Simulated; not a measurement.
# Sr2In4Ir4, a composed functional: a self-consistent calculation at fixed positions

Program: an electronic-structure code (development build), plane waves with its own PAW datasets. The cell is a known structure type with other elements put in, at an estimated volume. It was generated, and needn't be a real material.

## Input

Lengths are in Å, energies in eV and positions fractional. Keys for the starting density, mixing and convergence are left out.

```yaml
crystal:
  lattice:
    - [0.0, 5.497679, 3.523449]
    - [0.0, -5.497679, 3.523449]
    - [6.268781, 0.0, -3.523449]
  atoms:
    - { symbol: Sr, position: [0.0, 0.0, 0.0] }
    - { symbol: Sr, position: [0.75, 0.25, 0.5] }
    - { symbol: In, position: [0.323, 0.677, 0.0] }
    - { symbol: In, position: [0.677, 0.323, 0.0] }
    - { symbol: In, position: [0.427, 0.573, 0.5] }
    - { symbol: In, position: [0.073, 0.927, 0.5] }
    - { symbol: Ir, position: [0.3698, 0.3698, 0.7396] }
    - { symbol: Ir, position: [0.6302, 0.6302, 0.2604] }
    - { symbol: Ir, position: [0.3802, 0.8802, 0.7604] }
    - { symbol: Ir, position: [0.1198, 0.6198, 0.2396] }
kpoints:
  mp_grid: { grid: [2, 2, 2], shift: [0, 0, 0] }
magnetization:
  spin_polarized: false
scf:
  occupations: { method: fermi_dirac, width: 0.0325 }
hamiltonian:
  pseudopotentials: { kind: paw }
  xc:
    exchange: hjs_pbesol
    correlation: pbesol
    exx: { coeff: 0.231, omega: 0.294 }
basis:
  ecutwfc: 420
```

## Result

The hybrid ran on the mesh above. Its free energy and density were then corrected to a 4×4×3 mesh, by adding the change that a PBEsol run showed between the two meshes.

- Free energy: -76535.4321 eV per cell, -7653.5432 eV per atom (its zero depends on the PAW datasets)
- Valence electrons: 140
- k-points at the start of the run: 5
- Spin: not polarised

Electrons near each atom are the smooth valence density's integral over a sphere (radii in Å: Sr 1.40, In 1.40, Ir 1.40). The spheres may overlap, only waves up to 11 Å⁻¹ are summed, and the values aren't ionic charges.

| Atom | Electrons |
|---|---|
| Sr 1 | 7.92 |
| Sr 2 | 7.92 |
| In 3 | 12.01 |
| In 4 | 12.01 |
| In 5 | 12.01 |
| In 6 | 12.01 |
| Ir 7 | 16.16 |
| Ir 8 | 16.16 |
| Ir 9 | 16.16 |
| Ir 10 | 16.16 |

Long-wave Fourier components of the smooth valence density, as its integral over the cell times exp(-iG·r), in electrons:

| h k l | d, Å | Re | Im |
|---|---|---|---|
| 0 1 0 | 5.363 | -21.8 | 21.8 |
| 0 1 -1 | 5.363 | -21.8 | -21.8 |
| 1 0 0 | 5.363 | -21.8 | -21.8 |
| 1 0 -1 | 5.363 | -21.8 | 21.8 |
| 1 -1 1 | 4.133 | -14.2 | 0.00 |
| 1 -1 -1 | 4.133 | -14.2 | 0.00 |
| 0 1 1 | 3.417 | 15.3 | 15.3 |
| 0 1 -2 | 3.417 | 15.3 | -15.3 |
| 1 0 1 | 3.417 | 15.3 | -15.3 |
| 1 0 -2 | 3.417 | 15.3 | 15.3 |
| 1 -2 0 | 3.147 | 5.90 | -5.90 |
| 1 -2 1 | 3.147 | 5.90 | 5.90 |
| 2 -1 0 | 3.147 | 5.90 | -5.90 |
| 2 -1 -1 | 3.147 | 5.90 | 5.90 |

This state isn't known to be the ground state.
